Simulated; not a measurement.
# Ca2Al2Pd2, r2SCAN: a self-consistent calculation at fixed positions

Program: an electronic-structure code (development build), plane waves with its own PAW datasets. The cell is a known structure type with other elements put in, then strained and with its atoms displaced. It was generated, and needn't be a real material.

## Input

Lengths are in Å, energies in eV and positions fractional. Keys for the starting density, mixing and convergence are left out.

```yaml
crystal:
  lattice:
    - [4.133622, 0.019595, 0.008997]
    - [-2.049841, 3.517054, 0.00576]
    - [0.016467, 0.021679, 7.49818]
  atoms:
    - { symbol: Ca, position: [0.007267, 0.991883, 0.998975] }
    - { symbol: Ca, position: [0.999867, 0.997799, 0.500977] }
    - { symbol: Al, position: [0.329198, 0.659992, 0.746808] }
    - { symbol: Al, position: [0.663253, 0.337548, 0.249655] }
    - { symbol: Pd, position: [0.335, 0.677991, 0.253729] }
    - { symbol: Pd, position: [0.682165, 0.341924, 0.745757] }
kpoints:
  mp_grid: { grid: [5, 5, 3], shift: [0.5, 0.0, 0.5] }
magnetization:
  spin_polarized: false
scf:
  occupations: { method: fermi_dirac, width: 0.0938 }
  lower_state_search: "off"
hamiltonian:
  pseudopotentials: { kind: paw }
  xc: r2scan
basis:
  ecutwfc: 500
```

## Result

- Free energy: -18698.3306 eV per cell, -3116.3884 eV per atom (its zero depends on the PAW datasets)
- Energy extrapolated to zero smearing: -18698.2800 eV per cell
- Valence electrons: 62
- k-points at the start of the run: 38
- Spin: not polarised

Electrons near each atom are the smooth valence density's integral over a sphere (radii in Å: Ca 1.40, Al 1.40, Pd 1.40). The spheres may overlap, only waves up to 11 Å⁻¹ are summed, and the values aren't ionic charges.

| Atom | Electrons |
|---|---|
| Ca 1 | 8.60 |
| Ca 2 | 8.63 |
| Al 3 | 2.56 |
| Al 4 | 2.55 |
| Pd 5 | 17.66 |
| Pd 6 | 17.67 |

Long-wave Fourier components of the smooth valence density, as its integral over the cell times exp(-iG·r), in electrons:

| h k l | d, Å | Re | Im |
|---|---|---|---|
| 0 0 1 | 7.498 | -0.88 | 0.11 |
| 0 0 2 | 3.749 | -16.0 | -0.13 |
| 1 0 0 | 3.581 | -0.21 | 0.35 |
| 1 -1 0 | 3.551 | -2.37 | -0.84 |
| 0 1 0 | 3.527 | -1.05 | 1.22 |
| 1 0 1 | 3.240 | -20.5 | 0.99 |
| 1 0 -1 | 3.223 | 21.0 | -1.62 |
| 1 -1 1 | 3.211 | 19.8 | -0.23 |
| 1 -1 -1 | 3.209 | -19.1 | -0.70 |
| 0 1 1 | 3.198 | 20.5 | -1.06 |
| 0 1 -1 | 3.184 | -19.8 | 1.51 |
| 1 0 2 | 2.598 | 20.3 | -0.73 |
| 1 0 -2 | 2.581 | 18.4 | -0.71 |
| 1 -1 2 | 2.579 | 20.1 | -0.40 |

This state isn't known to be the ground state.
